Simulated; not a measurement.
# BaS2, PBE: a self-consistent calculation at fixed positions

Program: an electronic-structure code (development build), plane waves with its own PAW datasets. The cell is a known structure type with other elements put in, then strained and with its atoms displaced. It was generated, and needn't be a real material.

## Input

Lengths are in Å, energies in eV and positions fractional. Keys for the starting density, mixing and convergence are left out.

```yaml
crystal:
  lattice:
    - [-0.001675, 3.455023, 3.49638]
    - [3.457718, 0.016567, 3.478137]
    - [3.462653, 3.441715, 0.011632]
  atoms:
    - { symbol: Ba, position: [0.120544, 0.004862, 0.897078] }
    - { symbol: S, position: [0.297576, 0.250647, 0.235002] }
    - { symbol: S, position: [0.825889, 0.717415, 0.723429] }
kpoints:
  mp_grid: { grid: [5, 5, 5], shift: [0.0, 0.0, 0.0] }
magnetization:
  spin_polarized: false
scf:
  occupations: { method: fermi_dirac }
  lower_state_search: "off"
hamiltonian:
  pseudopotentials: { kind: paw }
  xc: pbe
basis:
  ecutwfc: 420
```

## Result

- Free energy: -7755.1738 eV per cell, -2585.0579 eV per atom (its zero depends on the PAW datasets)
- Energy extrapolated to zero smearing: -7755.0909 eV per cell
- Valence electrons: 22
- k-points at the start of the run: 63
- Spin: not polarised

Electrons near each atom are the smooth valence density's integral over a sphere (radii in Å: Ba 1.40, S 1.32). The spheres may overlap, only waves up to 11 Å⁻¹ are summed, and the values aren't ionic charges.

| Atom | Electrons |
|---|---|
| Ba 1 | 7.52 |
| S 2 | 5.16 |
| S 3 | 5.14 |

Long-wave Fourier components of the smooth valence density, as its integral over the cell times exp(-iG·r), in electrons:

| h k l | d, Å | Re | Im |
|---|---|---|---|
| 1 0 0 | 4.009 | 4.45 | -3.89 |
| 1 1 1 | 4.006 | 5.61 | -0.80 |
| 0 0 1 | 3.988 | 3.88 | 3.13 |
| 0 1 0 | 3.981 | 4.43 | -0.25 |
| 1 1 0 | 3.481 | -3.16 | -1.29 |
| 0 1 1 | 3.461 | -2.70 | 1.07 |
| 1 0 1 | 3.440 | -1.92 | 1.17 |
| 2 1 1 | 2.458 | 4.22 | -3.43 |
| 1 0 -1 | 2.457 | 3.27 | -3.77 |
| 1 2 1 | 2.452 | 5.39 | -0.55 |
| 1 1 2 | 2.441 | 5.16 | 0.92 |
| 1 -1 0 | 2.439 | 4.43 | -2.90 |
| 0 1 -1 | 2.436 | 4.91 | -1.38 |
| 2 1 0 | 2.102 | -0.05 | -1.11 |

This state isn't known to be the ground state.
